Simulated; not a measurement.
# Sr2Zn4, a composed functional: a self-consistent calculation at fixed positions

Program: an electronic-structure code (development build), plane waves with its own PAW datasets. The cell matches entry 2310343 of the Crystallography Open Database, at 0.981 times its volume per atom.

## Input

Lengths are in Å, energies in eV and positions fractional. Keys for the starting density, mixing and convergence are left out.

```yaml
crystal:
  lattice:
    - [-2.37426133, 3.87264429, 3.88506457]
    - [2.37426133, -3.87264429, 3.88506457]
    - [2.37426133, 3.87264429, -3.88506457]
  atoms:
    - { symbol: Sr, position: [0.302, 0.052, 0.25] }
    - { symbol: Sr, position: [0.698, 0.948, 0.75] }
    - { symbol: Zn, position: [0.274, 0.335, 0.939] }
    - { symbol: Zn, position: [0.896, 0.335, 0.561] }
    - { symbol: Zn, position: [0.726, 0.665, 0.061] }
    - { symbol: Zn, position: [0.104, 0.665, 0.439] }
kpoints:
  mp_grid: { grid: [4, 5, 5], shift: [0.0, 0.5, 0.0] }
magnetization:
  spin_polarized: false
scf:
  occupations: { method: fermi_dirac, width: 0.0344 }
  lower_state_search: "off"
hamiltonian:
  pseudopotentials: { kind: paw }
  xc:
    exchange: { pbe: { weight: 1.0, kappa: 0.661, mu: 0.26 } }
    correlation: lda
basis:
  ecutwfc: 420
```

## Result

- Free energy: -20682.8534 eV per cell, -3447.1422 eV per atom (its zero depends on the PAW datasets)
- Energy extrapolated to zero smearing: -20682.8457 eV per cell
- Valence electrons: 68
- k-points at the start of the run: 51
- Spin: not polarised

Electrons near each atom are the smooth valence density's integral over a sphere (radii in Å: Sr 1.40, Zn 1.40). The spheres may overlap, only waves up to 11 Å⁻¹ are summed, and the values aren't ionic charges.

| Atom | Electrons |
|---|---|
| Sr 1 | 8.05 |
| Sr 2 | 8.05 |
| Zn 3 | 11.23 |
| Zn 4 | 11.23 |
| Zn 5 | 11.23 |
| Zn 6 | 11.23 |

Long-wave Fourier components of the smooth valence density, as its integral over the cell times exp(-iG·r), in electrons:

| h k l | d, Å | Re | Im |
|---|---|---|---|
| 1 0 0 | 5.486 | 8.95 | 0.00 |
| 0 1 -1 | 5.486 | -8.94 | 0.00 |
| 0 1 0 | 4.052 | -8.15 | 0.00 |
| 1 0 -1 | 4.052 | -8.18 | 0.00 |
| 1 1 -1 | 3.885 | -8.97 | 0.00 |
| 1 -1 1 | 3.873 | 15.8 | 0.00 |
| 1 1 0 | 2.803 | -15.8 | 0.00 |
| 0 2 -1 | 2.803 | 15.8 | 0.00 |
| 1 1 -2 | 2.803 | 15.8 | 0.00 |
| 2 0 -1 | 2.803 | -15.8 | 0.00 |
| 1 0 1 | 2.800 | -20.0 | 0.00 |
| 0 1 -2 | 2.800 | -20.0 | 0.00 |
| 1 -2 1 | 2.800 | -20.0 | 0.00 |
| 2 -1 0 | 2.800 | -20.0 | 0.00 |

This state isn't known to be the ground state.
